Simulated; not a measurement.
# Al2HgS4, a composed functional: a self-consistent calculation at fixed positions

Program: an electronic-structure code (development build), plane waves with its own PAW datasets. The cell is a known structure type with other elements put in, at an estimated volume, with no exact symmetry. It was generated, and needn't be a real material.

## Input

Lengths are in Å, energies in eV and positions fractional. Keys for the starting density, mixing and convergence are left out.

```yaml
crystal:
  lattice:
    - [0.02247182, 5.65861684, -0.07413531]
    - [5.53688593, 0.02247182, -0.11950362]
    - [2.8921064, 2.91028949, -5.19690591]
  atoms:
    - { symbol: Al, position: [0.784571, 0.267829, 0.48069] }
    - { symbol: Hg, position: [0.986366, 0.990573, 0.01825] }
    - { symbol: S, position: [0.437318, 0.386218, 0.725377] }
    - { symbol: S, position: [0.610315, 0.14752, 0.248671] }
    - { symbol: S, position: [0.836722, 0.852465, 0.711393] }
    - { symbol: S, position: [0.155904, 0.615905, 0.267156] }
    - { symbol: Al, position: [0.482126, 0.502738, 0.985888] }
kpoints:
  mp_grid: { grid: [4, 4, 4], shift: [0.5, 0.5, 0.5] }
magnetization:
  spin_polarized: false
scf:
  occupations: { method: fermi_dirac }
  lower_state_search: "off"
hamiltonian:
  pseudopotentials: { kind: paw }
  xc: { exchange: { pbe: 0.53, b88: 0.47 }, correlation: lyp }
basis:
  ecutwfc: 420
```

## Result

- Free energy: -18522.1883 eV per cell, -2646.0269 eV per atom (its zero depends on the PAW datasets)
- Energy extrapolated to zero smearing: -18522.1883 eV per cell
- Valence electrons: 50
- k-points at the start of the run: 32
- Spin: not polarised

Electrons near each atom are the smooth valence density's integral over a sphere (radii in Å: Al 1.40, Hg 1.40, S 1.32). The spheres may overlap, only waves up to 11 Å⁻¹ are summed, and the values aren't ionic charges.

| Atom | Electrons |
|---|---|
| Al 1 | 2.44 |
| Hg 2 | 18.59 |
| S 3 | 5.50 |
| S 4 | 5.41 |
| S 5 | 5.49 |
| S 6 | 5.46 |
| Al 7 | 2.58 |

Long-wave Fourier components of the smooth valence density, as its integral over the cell times exp(-iG·r), in electrons:

| h k l | d, Å | Re | Im |
|---|---|---|---|
| 0 0 1 | 5.095 | 14.2 | -1.99 |
| 1 0 1 | 5.003 | 11.8 | -3.35 |
| 0 1 1 | 4.953 | 14.0 | -0.43 |
| 1 0 0 | 4.891 | 12.4 | 3.98 |
| 0 1 0 | 4.776 | 13.3 | -0.31 |
| 1 1 1 | 3.970 | 15.7 | -1.29 |
| 1 -1 0 | 3.941 | 14.9 | -0.12 |
| 1 1 2 | 3.210 | 15.0 | -11.8 |
| 1 -1 -1 | 3.136 | 12.4 | -9.43 |
| 1 -1 1 | 3.099 | 13.6 | 9.79 |
| 1 1 0 | 3.058 | 14.2 | 12.3 |
| 0 1 2 | 2.953 | 12.7 | -2.88 |
| 1 0 2 | 2.947 | 14.6 | -1.70 |
| 1 0 -1 | 2.879 | 12.8 | 2.57 |

This state isn't known to be the ground state.
